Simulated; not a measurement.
# NdSe, PBE: a self-consistent calculation at fixed positions

Program: an electronic-structure code (development build), plane waves with its own PAW datasets. The cell is a known structure type with other elements put in, at an estimated volume. It was generated, and needn't be a real material.

## Input

Lengths are in Å, energies in eV and positions fractional. Keys for the starting density, mixing and convergence are left out.

```yaml
crystal:
  lattice:
    - [0.0, 2.963808, 2.963808]
    - [2.963808, 0.0, 2.963808]
    - [2.963808, 2.963808, 0.0]
  atoms:
    - { symbol: Nd, position: [0.0, 0.0, 0.0] }
    - { symbol: Se, position: [0.5, 0.5, 0.5] }
kpoints:
  mp_grid: { grid: [5, 5, 5], shift: [0.0, 0.0, 0.0] }
magnetization:
  spin_polarized: false
scf:
  occupations: { method: fermi_dirac }
  lower_state_search: "off"
hamiltonian:
  pseudopotentials: { kind: paw }
  xc: pbe
basis:
  ecutwfc: 420
```

## Result

- Free energy: -12802.4097 eV per cell, -6401.2048 eV per atom (its zero depends on the PAW datasets)
- Energy extrapolated to zero smearing: -12802.1095 eV per cell
- Valence electrons: 30
- k-points at the start of the run: 10
- Spin: not polarised

Electrons near each atom are the smooth valence density's integral over a sphere (radii in Å: Nd 1.40, Se 1.40). The spheres may overlap, only waves up to 11 Å⁻¹ are summed, and the values aren't ionic charges.

| Atom | Electrons |
|---|---|
| Nd 1 | 11.52 |
| Se 2 | 15.22 |

Long-wave Fourier components of the smooth valence density, as its integral over the cell times exp(-iG·r), in electrons:

| h k l | d, Å | Re | Im |
|---|---|---|---|
| 0 0 1 | 3.422 | -4.19 | 0.00 |
| 0 1 0 | 3.422 | -4.19 | 0.00 |
| 1 0 0 | 3.422 | -4.19 | 0.00 |
| 1 1 1 | 3.422 | -4.19 | 0.00 |
| 0 1 1 | 2.964 | 17.3 | 0.00 |
| 1 0 1 | 2.964 | 17.3 | 0.00 |
| 1 1 0 | 2.964 | 17.3 | 0.00 |
| 1 2 1 | 2.096 | 11.7 | 0.00 |
| 2 1 1 | 2.096 | 11.7 | 0.00 |
| 0 1 -1 | 2.096 | 11.7 | 0.00 |
| 1 0 -1 | 2.096 | 11.7 | 0.00 |
| 1 1 2 | 2.096 | 11.7 | 0.00 |
| 1 -1 0 | 2.096 | 11.7 | 0.00 |
| 1 1 -1 | 1.787 | -4.54 | 0.00 |

This state isn't known to be the ground state.
